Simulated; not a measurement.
# Lu2Te2O2, a composed functional: a self-consistent calculation at fixed positions

Program: an electronic-structure code (development build), plane waves with its own PAW datasets. The cell is a known structure type with other elements put in, at an estimated volume, with no exact symmetry. It was generated, and needn't be a real material.

## Input

Lengths are in Å, energies in eV and positions fractional. Keys for the starting density, mixing and convergence are left out.

```yaml
crystal:
  lattice:
    - [3.86269464, 0.04220861, -0.07372383]
    - [0.04220861, 3.98313737, 0.04699089]
    - [-0.13481049, 0.08592861, 7.3255508]
  atoms:
    - { symbol: Lu, position: [0.214534, 0.249959, 0.178416] }
    - { symbol: Lu, position: [0.728364, 0.75316, 0.820128] }
    - { symbol: Te, position: [0.264862, 0.259209, 0.648672] }
    - { symbol: Te, position: [0.7553, 0.739194, 0.373445] }
    - { symbol: O, position: [0.768309, 0.239875, 0.015296] }
    - { symbol: O, position: [0.248878, 0.800168, 0.015099] }
kpoints:
  mp_grid: { grid: [5, 5, 3], shift: [0.0, 0.0, 0.5] }
magnetization:
  spin_polarized: false
scf:
  occupations: { method: methfessel_paxton, width: 0.0322 }
  lower_state_search: "off"
hamiltonian:
  pseudopotentials: { kind: paw }
  xc: { exchange: { b88: 0.32, rpw86: 0.68 }, correlation: pbesol }
basis:
  ecutwfc: 420
```

## Result

- Free energy: -44826.3672 eV per cell, -7471.0612 eV per atom (its zero depends on the PAW datasets)
- Energy extrapolated to zero smearing: -44826.3668 eV per cell
- Valence electrons: 94
- k-points at the start of the run: 38
- Spin: not polarised

Electrons near each atom are the smooth valence density's integral over a sphere (radii in Å: Lu 1.40, Te 1.40, O 0.95). The spheres may overlap, only waves up to 11 Å⁻¹ are summed, and the values aren't ionic charges.

| Atom | Electrons |
|---|---|
| Lu 1 | 23.07 |
| Lu 2 | 22.86 |
| Te 3 | 14.22 |
| Te 4 | 14.18 |
| O 5 | 5.68 |
| O 6 | 5.65 |

Long-wave Fourier components of the smooth valence density, as its integral over the cell times exp(-iG·r), in electrons:

| h k l | d, Å | Re | Im |
|---|---|---|---|
| 0 0 1 | 7.320 | 12.8 | 0.27 |
| 0 1 0 | 3.982 | 0.87 | -0.27 |
| 1 0 0 | 3.860 | 1.60 | 0.31 |
| 0 0 2 | 3.660 | -17.5 | -1.71 |
| 0 1 1 | 3.534 | -14.7 | -1.34 |
| 1 0 -1 | 3.469 | 18.6 | 5.88 |
| 0 1 -1 | 3.463 | 20.3 | -1.69 |
| 1 0 1 | 3.362 | -15.1 | -8.17 |
| 1 1 0 | 2.803 | -41.5 | -6.09 |
| 1 -1 0 | 2.741 | 40.8 | 4.35 |
| 0 1 2 | 2.728 | -40.5 | 1.79 |
| 1 0 -2 | 2.708 | 41.3 | 5.47 |
| 0 1 -2 | 2.663 | 42.8 | 2.10 |
| 1 1 -1 | 2.627 | 8.14 | -2.56 |

This state isn't known to be the ground state.
